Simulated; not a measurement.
# Cl2Br8Sm3Yb, PBE: a self-consistent calculation at fixed positions

Program: an electronic-structure code (development build), plane waves with its own PAW datasets. The cell is a crystal's, with a point defect. It was generated, and needn't be a real material.

## Input

Lengths are in Å, energies in eV and positions fractional. Keys for the starting density, mixing and convergence are left out.

```yaml
crystal:
  lattice:
    - [-0.070046, 6.812918, 0.034339]
    - [7.976168, -3.489703, 0.005328]
    - [1.007888, -0.048117, -7.279431]
  atoms:
    - { symbol: Cl, position: [0.931037, 0.974717, 0.779832] }
    - { symbol: Cl, position: [0.07279, 0.008679, 0.256377] }
    - { symbol: Br, position: [0.293309, 0.807192, 0.956312] }
    - { symbol: Br, position: [0.517696, 0.214434, 0.552195] }
    - { symbol: Br, position: [0.69157, 0.186751, 0.075087] }
    - { symbol: Br, position: [0.498635, 0.849218, 0.449711] }
    - { symbol: Br, position: [0.140539, 0.458209, 0.676035] }
    - { symbol: Br, position: [0.710294, 0.571406, 0.827576] }
    - { symbol: Br, position: [0.835646, 0.559233, 0.323694] }
    - { symbol: Br, position: [0.322492, 0.424763, 0.224192] }
    - { symbol: Sm, position: [0.317221, 0.224227, 0.920604] }
    - { symbol: Sm, position: [0.058816, 0.764799, 0.555961] }
    - { symbol: Sm, position: [0.722278, 0.792199, 0.065723] }
    - { symbol: Yb, position: [0.885919, 0.234223, 0.409487] }
kpoints:
  mp_grid: { grid: [3, 3, 3], shift: [0.0, 0.5, 0.0] }
magnetization:
  spin_polarized: false
scf:
  occupations: { method: fermi_dirac }
  lower_state_search: "off"
hamiltonian:
  pseudopotentials: { kind: paw }
  xc: pbe
basis:
  ecutwfc: 420
```

## Result

- Free energy: -62965.0399 eV per cell, -4497.5029 eV per atom (its zero depends on the PAW datasets)
- Energy extrapolated to zero smearing: -62963.7001 eV per cell
- Valence electrons: 142
- k-points at the start of the run: 14
- Spin: not polarised

Electrons near each atom are the smooth valence density's integral over a sphere (radii in Å: Cl 1.28, Br 1.40, Sm 1.40, Yb 1.40). The spheres may overlap, only waves up to 11 Å⁻¹ are summed, and the values aren't ionic charges.

| Atom | Electrons |
|---|---|
| Cl 1 | 6.31 |
| Cl 2 | 6.26 |
| Br 3 | 6.07 |
| Br 4 | 6.16 |
| Br 5 | 6.15 |
| Br 6 | 6.10 |
| Br 7 | 6.12 |
| Br 8 | 6.18 |
| Br 9 | 6.22 |
| Br 10 | 6.11 |
| Sm 11 | 13.57 |
| Sm 12 | 13.67 |
| Sm 13 | 13.68 |
| Yb 14 | 21.98 |

Long-wave Fourier components of the smooth valence density, as its integral over the cell times exp(-iG·r), in electrons:

| h k l | d, Å | Re | Im |
|---|---|---|---|
| 0 1 0 | 7.868 | 8.76 | -8.03 |
| 0 0 1 | 7.282 | -7.57 | -7.76 |
| 1 -1 0 | 6.295 | 6.33 | -0.26 |
| 1 0 0 | 6.208 | 18.9 | 11.3 |
| 0 1 1 | 5.742 | -3.92 | 5.72 |
| 0 1 -1 | 5.019 | 11.5 | 9.56 |
| 1 -1 -1 | 4.918 | 15.7 | -9.26 |
| 1 0 1 | 4.829 | -9.80 | -8.74 |
| 1 0 -1 | 4.626 | -40.5 | -1.09 |
| 1 -1 1 | 4.620 | 45.3 | 0.17 |
| 1 -2 0 | 4.195 | -10.7 | -6.13 |
| 1 1 0 | 4.118 | 1.04 | 2.29 |
| 0 2 0 | 3.934 | -38.6 | 2.66 |
| 1 -2 -1 | 3.828 | 36.7 | -4.24 |

This state isn't known to be the ground state.
